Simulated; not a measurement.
# Ge2I4, a composed functional: a self-consistent calculation at fixed positions

Program: an electronic-structure code (development build), plane waves with its own PAW datasets. The cell is a known structure type with other elements put in, at an estimated volume. It was generated, and needn't be a real material.

## Input

Lengths are in Å, energies in eV and positions fractional. Keys for the starting density, mixing and convergence are left out.

```yaml
crystal:
  lattice:
    - [4.501782, 0.0, 0.0]
    - [1.016317, 7.035364, 0.0]
    - [2.06199, 0.906109, 7.062722]
  atoms:
    - { symbol: Ge, position: [0.607, 0.1395, 0.9628] }
    - { symbol: Ge, position: [0.393, 0.8605, 0.0372] }
    - { symbol: I, position: [0.44239, 0.22834, 0.66245] }
    - { symbol: I, position: [0.55761, 0.77166, 0.33755] }
    - { symbol: I, position: [0.18239, 0.3085, 0.19424] }
    - { symbol: I, position: [0.81761, 0.6915, 0.80576] }
kpoints:
  mp_grid: { grid: [4, 3, 3], shift: [0.0, 0.0, 0.5] }
magnetization:
  spin_polarized: false
scf:
  occupations: { method: fermi_dirac, width: 0.0177 }
  lower_state_search: "off"
hamiltonian:
  pseudopotentials: { kind: paw }
  xc: { exchange: { b88: 0.12, pbe: 0.88 }, correlation: lyp }
basis:
  ecutwfc: 420
```

## Result

- Free energy: -38637.6810 eV per cell, -6439.6135 eV per atom (its zero depends on the PAW datasets)
- Energy extrapolated to zero smearing: -38637.6804 eV per cell
- Valence electrons: 96
- k-points at the start of the run: 19
- Spin: not polarised

Electrons near each atom are the smooth valence density's integral over a sphere (radii in Å: Ge 1.40, I 1.40). The spheres may overlap, only waves up to 11 Å⁻¹ are summed, and the values aren't ionic charges.

| Atom | Electrons |
|---|---|
| Ge 1 | 13.03 |
| Ge 2 | 13.03 |
| I 3 | 15.12 |
| I 4 | 15.12 |
| I 5 | 15.13 |
| I 6 | 15.13 |

Long-wave Fourier components of the smooth valence density, as its integral over the cell times exp(-iG·r), in electrons:

| h k l | d, Å | Re | Im |
|---|---|---|---|
| 0 0 1 | 7.063 | 19.4 | 0.00 |
| 0 1 0 | 6.978 | 9.55 | 0.00 |
| 0 1 1 | 5.314 | 12.9 | 0.00 |
| 0 1 -1 | 4.675 | 5.92 | 0.00 |
| 1 0 0 | 4.301 | -31.2 | 0.00 |
| 1 0 1 | 4.192 | -18.3 | 0.00 |
| 1 1 1 | 3.911 | -27.6 | 0.00 |
| 1 1 0 | 3.844 | -36.3 | 0.00 |
| 0 0 2 | 3.531 | -9.33 | 0.00 |
| 1 -1 0 | 3.503 | 0.86 | 0.00 |
| 0 2 0 | 3.489 | -42.3 | 0.00 |
| 1 -1 1 | 3.342 | 17.4 | 0.00 |
| 0 1 2 | 3.326 | -9.37 | 0.00 |
| 1 0 -1 | 3.309 | 13.5 | 0.00 |

This state isn't known to be the ground state.
